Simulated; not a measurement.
# Se4Ag4Cd4, r2SCAN with spin-orbit coupling: a self-consistent calculation at fixed positions

Program: an electronic-structure code (development build), plane waves with its own PAW datasets. The cell is a known structure type with other elements put in, at an estimated volume. It was generated, and needn't be a real material.

## Input

Lengths are in Å, energies in eV and positions fractional. Keys for the starting density, mixing and convergence are left out.

```yaml
crystal:
  lattice:
    - [7.280228, 0.0, 0.0]
    - [0.0, 4.516301, 0.0]
    - [0.0, 0.0, 8.46289]
  atoms:
    - { symbol: Se, position: [0.3179, 0.25, 0.1048] }
    - { symbol: Se, position: [0.1821, 0.75, 0.6048] }
    - { symbol: Se, position: [0.8179, 0.25, 0.3952] }
    - { symbol: Se, position: [0.6821, 0.75, 0.8952] }
    - { symbol: Ag, position: [0.6706, 0.25, 0.0822] }
    - { symbol: Ag, position: [0.8294, 0.75, 0.5822] }
    - { symbol: Ag, position: [0.1706, 0.25, 0.4178] }
    - { symbol: Ag, position: [0.3294, 0.75, 0.9178] }
    - { symbol: Cd, position: [0.5005, 0.25, 0.6772] }
    - { symbol: Cd, position: [0.9995, 0.75, 0.1772] }
    - { symbol: Cd, position: [0.0005, 0.25, 0.8228] }
    - { symbol: Cd, position: [0.4995, 0.75, 0.3228] }
kpoints:
  mp_grid: { grid: [3, 4, 2], shift: [0.0, 0.5, 0.0] }
magnetization:
  noncollinear: true
  spin_orbit: true
scf:
  occupations: { method: fermi_dirac, width: 0.1496 }
hamiltonian:
  pseudopotentials: { kind: paw_fr }
  xc: r2scan
basis:
  ecutwfc: 500
```

## Result

- Free energy: -85325.0291 eV per cell, -7110.4191 eV per atom (its zero depends on the PAW datasets)
- Energy extrapolated to zero smearing: -85324.8632 eV per cell
- Valence electrons: 220
- k-points at the start of the run: 8
- Spin: spinor wavefunctions, with every site's spin moment under 0.01 μB

Electrons near each atom are the smooth valence density's integral over a sphere (radii in Å: Se 1.40, Ag 1.40, Cd 1.40). The spheres may overlap, only waves up to 11 Å⁻¹ are summed, and the values aren't ionic charges.

| Atom | Electrons |
|---|---|
| Se 1 | 14.98 |
| Se 2 | 14.98 |
| Se 3 | 14.98 |
| Se 4 | 14.98 |
| Ag 5 | 18.01 |
| Ag 6 | 18.01 |
| Ag 7 | 18.01 |
| Ag 8 | 18.01 |
| Cd 9 | 18.54 |
| Cd 10 | 18.54 |
| Cd 11 | 18.54 |
| Cd 12 | 18.54 |

Long-wave Fourier components of the smooth valence density, as its integral over the cell times exp(-iG·r), in electrons:

| h k l | d, Å | Re | Im |
|---|---|---|---|
| 1 0 1 | 5.519 | -15.3 | 0.00 |
| 1 0 -1 | 5.519 | -15.3 | 0.00 |
| 0 0 2 | 4.231 | 5.18 | 0.00 |
| 0 1 1 | 3.984 | -4.30 | 0.00 |
| 0 1 -1 | 3.984 | 4.30 | 0.00 |
| 1 0 2 | 3.658 | 0.20 | 0.00 |
| 1 0 -2 | 3.658 | -0.20 | 0.00 |
| 2 0 0 | 3.640 | -2.74 | 0.00 |
| 1 1 1 | 3.495 | 8.15 | 0.00 |
| 1 1 -1 | 3.495 | 8.15 | 0.00 |
| 1 -1 1 | 3.495 | -8.15 | 0.00 |
| 1 -1 -1 | 3.495 | -8.15 | 0.00 |
| 2 0 1 | 3.344 | -0.81 | 0.00 |
| 2 0 -1 | 3.344 | 0.81 | 0.00 |

This state isn't known to be the ground state.
